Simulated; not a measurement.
# W2Cl4, PBE with spin-orbit coupling: a self-consistent calculation at fixed positions

Program: an electronic-structure code (development build), plane waves with its own PAW datasets. The cell is a known structure type with other elements put in, at an estimated volume. It was generated, and needn't be a real material.

## Input

Lengths are in Å, energies in eV and positions fractional. Keys for the starting density, mixing and convergence are left out.

```yaml
crystal:
  lattice:
    - [1.82223163, 3.15619618, 0.0]
    - [-3.64446326, 6.31239235, 0.0]
    - [0.0, 0.0, 5.90200607]
  atoms:
    - { symbol: W, position: [0.0, 0.0, 0.0], spin: 1, spin_axis: [0.5, 0.86603, 0.0] }
    - { symbol: W, position: [0.0, 0.5, 0.0], spin: 1, spin_axis: [0.5, 0.86603, 0.0] }
    - { symbol: Cl, position: [0.3333, 0.1667, 0.25] }
    - { symbol: Cl, position: [0.3333, 0.6667, 0.25] }
    - { symbol: Cl, position: [0.6667, 0.3333, 0.75] }
    - { symbol: Cl, position: [0.6667, 0.8333, 0.75] }
kpoints:
  mp_grid: { grid: [6, 3, 3], shift: [0.0, 0.5, 0.5] }
magnetization:
  noncollinear: true
  spin_orbit: true
scf:
  occupations: { method: fermi_dirac }
hamiltonian:
  pseudopotentials: { kind: paw_fr }
  xc: pbe
basis:
  ecutwfc: 420
```

## Result

The moments were held by a constraint that the input above leaves out: spin_locking {"lock_directions": true}.

- Free energy: -25135.8207 eV per cell, -4189.3034 eV per atom (its zero depends on the PAW datasets)
- Energy extrapolated to zero smearing: -25135.7355 eV per cell
- Valence electrons: 56
- k-points at the start of the run: 28
- Spin: spinor wavefunctions
- Total spin moment of the cell: about (0.0, 0.1, 0.0) μB

Electrons near each atom are the smooth valence density's integral over a sphere (radii in Å: W 1.40, Cl 1.28). The spheres may overlap, only waves up to 11 Å⁻¹ are summed, and the values aren't ionic charges. The spin moments are the program's own, under a smooth weight round each atom that overlaps its neighbours', so an atom can show some of a neighbour's spin and they needn't add up to the total.

| Atom | Electrons | Spin moment (x, y, z), μB |
|---|---|---|
| W 1 | 12.18 | 0.01, 0.02, 0.00 |
| W 2 | 12.18 | 0.01, 0.02, 0.00 |
| Cl 3 | 6.26 | 0.00, 0.00, 0.00 |
| Cl 4 | 6.26 | 0.00, 0.00, 0.00 |
| Cl 5 | 6.26 | 0.00, 0.00, 0.00 |
| Cl 6 | 6.26 | 0.00, 0.00, 0.00 |

Long-wave Fourier components of the smooth valence density, as its integral over the cell times exp(-iG·r), in electrons:

| h k l | d, Å | Re | Im |
|---|---|---|---|
| 0 0 1 | 5.902 | 23.1 | 0.00 |
| 1 0 0 | 3.156 | 8.10 | 0.00 |
| 0 2 0 | 3.156 | 8.10 | 0.00 |
| 1 2 0 | 3.156 | 8.10 | 0.00 |
| 0 0 2 | 2.951 | 0.90 | 0.00 |
| 1 0 1 | 2.783 | 2.73 | 0.00 |
| 1 0 -1 | 2.783 | 24.0 | 0.00 |
| 0 2 1 | 2.783 | 2.74 | 0.00 |
| 0 2 -1 | 2.783 | 24.0 | 0.00 |
| 1 2 1 | 2.783 | 24.0 | 0.00 |
| 1 2 -1 | 2.783 | 2.73 | 0.00 |
| 1 0 2 | 2.156 | 12.6 | 0.00 |
| 1 0 -2 | 2.156 | 12.5 | 0.00 |
| 0 2 2 | 2.156 | 12.6 | 0.00 |
